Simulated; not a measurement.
# SrCl2, r2SCAN: a self-consistent calculation at fixed positions

Program: an electronic-structure code (development build), plane waves with its own PAW datasets. The cell matches entry 1010899 of the Crystallography Open Database, at 1.037 times its volume per atom.

## Input

Lengths are in Å, energies in eV and positions fractional. Keys for the starting density, mixing and convergence are left out.

```yaml
crystal:
  lattice:
    - [0.0, 3.542357, 3.542357]
    - [3.542357, 0.0, 3.542357]
    - [3.542357, 3.542357, 0.0]
  atoms:
    - { symbol: Sr, position: [0.0, 0.0, 0.0] }
    - { symbol: Cl, position: [0.25, 0.25, 0.25] }
    - { symbol: Cl, position: [0.75, 0.75, 0.75] }
kpoints:
  mp_grid: { grid: [5, 5, 5], shift: [0.0, 0.0, 0.0] }
magnetization:
  spin_polarized: false
scf:
  occupations: { method: cold, width: 0.0443 }
  lower_state_search: "off"
hamiltonian:
  pseudopotentials: { kind: paw }
  xc: r2scan
basis:
  ecutwfc: 500
```

## Result

- Free energy: -5730.7016 eV per cell, -1910.2339 eV per atom (its zero depends on the PAW datasets)
- Energy extrapolated to zero smearing: -5730.7016 eV per cell
- Valence electrons: 24
- k-points at the start of the run: 10
- Spin: not polarised

Electrons near each atom are the smooth valence density's integral over a sphere (radii in Å: Sr 1.40, Cl 1.28). The spheres may overlap, only waves up to 11 Å⁻¹ are summed, and the values aren't ionic charges.

| Atom | Electrons |
|---|---|
| Sr 1 | 7.92 |
| Cl 2 | 6.26 |
| Cl 3 | 6.26 |

Long-wave Fourier components of the smooth valence density, as its integral over the cell times exp(-iG·r), in electrons:

| h k l | d, Å | Re | Im |
|---|---|---|---|
| 0 0 1 | 4.090 | 6.15 | 0.00 |
| 0 1 0 | 4.090 | 6.15 | 0.00 |
| 1 0 0 | 4.090 | 6.15 | 0.00 |
| 1 1 1 | 4.090 | 6.15 | 0.00 |
| 0 1 1 | 3.542 | -3.27 | 0.00 |
| 1 0 1 | 3.542 | -3.27 | 0.00 |
| 1 1 0 | 3.542 | -3.27 | 0.00 |
| 0 1 -1 | 2.505 | 8.81 | 0.00 |
| 1 0 -1 | 2.505 | 8.81 | 0.00 |
| 1 1 2 | 2.505 | 8.81 | 0.00 |
| 1 2 1 | 2.505 | 8.81 | 0.00 |
| 1 -1 0 | 2.505 | 8.81 | 0.00 |
| 2 1 1 | 2.505 | 8.81 | 0.00 |
| 0 1 2 | 2.136 | 2.71 | 0.00 |

This state isn't known to be the ground state.
